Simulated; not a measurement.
# Ti2Mn4O8, PBE +U: a self-consistent calculation at fixed positions

Program: an electronic-structure code (development build), plane waves with its own PAW datasets. The cell is a known structure type with other elements put in, at an estimated volume. It was generated, and needn't be a real material.

## Input

Lengths are in Å, energies in eV and positions fractional. Keys for the starting density, mixing and convergence are left out.

```yaml
crystal:
  lattice:
    - [0.0, 4.27069345, 4.27069345]
    - [4.27069345, 0.0, 4.27069345]
    - [4.27069345, 4.27069345, 0.0]
  atoms:
    - { symbol: Ti, position: [0.125, 0.125, 0.125], spin: 1.0 }
    - { symbol: Ti, position: [0.875, 0.875, 0.875], spin: 1.0 }
    - { symbol: Mn, position: [0.5, 0.5, 0.5], spin: 4.5 }
    - { symbol: Mn, position: [0.0, 0.5, 0.5], spin: -4.5 }
    - { symbol: Mn, position: [0.5, 0.5, 0.0], spin: -4.5 }
    - { symbol: Mn, position: [0.5, 0.0, 0.5], spin: -4.5 }
    - { symbol: O, position: [0.2619, 0.2619, 0.2619], spin: 0.0 }
    - { symbol: O, position: [0.2857, 0.7381, 0.7381], spin: 0.0 }
    - { symbol: O, position: [0.2619, 0.2619, 0.7143], spin: 0.0 }
    - { symbol: O, position: [0.7381, 0.2857, 0.7381], spin: 0.0 }
    - { symbol: O, position: [0.7143, 0.2619, 0.2619], spin: 0.0 }
    - { symbol: O, position: [0.7381, 0.7381, 0.7381], spin: 0.0 }
    - { symbol: O, position: [0.2619, 0.7143, 0.2619], spin: 0.0 }
    - { symbol: O, position: [0.7381, 0.7381, 0.2857], spin: 0.0 }
kpoints:
  mp_grid: { grid: [4, 4, 4], shift: [0.0, 0.0, 0.0] }
magnetization:
  spin_polarized: true
scf:
  occupations: { method: fermi_dirac, width: 0.0449 }
hamiltonian:
  pseudopotentials: { kind: paw }
  xc: pbe
  hubbard:
    projectors: atomic
    sites:
      - { species: Mn, l: d, u_eff: 1.69 }
      - { species: Ti, l: d, u_eff: 4.57 }
basis:
  ecutwfc: 420
```

## Result

- Free energy: -25128.8575 eV per cell, -1794.9184 eV per atom (its zero depends on the PAW datasets)
- Energy extrapolated to zero smearing: -25128.8403 eV per cell
- Valence electrons: 132
- k-points at the start of the run: 36 (the crystal's symmetry wasn't imposed)
- Spin: collinear
- Total spin moment of the cell: about -20.0 μB

Electrons near each atom are the smooth valence density's integral over a sphere (radii in Å: Ti 1.40, Mn 1.40, O 0.95). The spheres may overlap, only waves up to 11 Å⁻¹ are summed, and the values aren't ionic charges. The spin moments are the program's own, from other spheres that don't overlap.

| Atom | Electrons | Spin moment, μB |
|---|---|---|
| Ti 1 | 11.13 | -0.94 |
| Ti 2 | 11.13 | -0.94 |
| Mn 3 | 14.82 | -3.72 |
| Mn 4 | 14.82 | -3.72 |
| Mn 5 | 14.82 | -3.72 |
| Mn 6 | 14.82 | -3.72 |
| O 7 | 5.75 | 0.00 |
| O 8 | 5.75 | 0.00 |
| O 9 | 5.75 | 0.00 |
| O 10 | 5.75 | 0.00 |
| O 11 | 5.75 | 0.00 |
| O 12 | 5.75 | 0.00 |
| O 13 | 5.75 | 0.00 |
| O 14 | 5.75 | 0.00 |

Long-wave Fourier components of the smooth valence density, as its integral over the cell times exp(-iG·r), in electrons:

| h k l | d, Å | Re | Im |
|---|---|---|---|
| 0 0 1 | 4.931 | -16.8 | 0.00 |
| 0 1 0 | 4.931 | -16.8 | 0.00 |
| 1 0 0 | 4.931 | -16.8 | 0.00 |
| 1 1 1 | 4.931 | 16.8 | 0.00 |
| 0 1 -1 | 3.020 | 15.4 | 0.00 |
| 1 0 -1 | 3.020 | 15.3 | 0.00 |
| 1 1 2 | 3.020 | -15.3 | 0.00 |
| 1 2 1 | 3.020 | -15.3 | 0.00 |
| 1 -1 0 | 3.020 | 15.3 | 0.00 |
| 2 1 1 | 3.020 | -15.4 | 0.00 |
| 0 1 2 | 2.575 | -26.5 | 0.00 |
| 0 2 1 | 2.575 | -26.5 | 0.00 |
| 1 0 2 | 2.575 | -26.6 | 0.00 |
| 1 1 -1 | 2.575 | 26.6 | 0.00 |

This state isn't known to be the ground state.
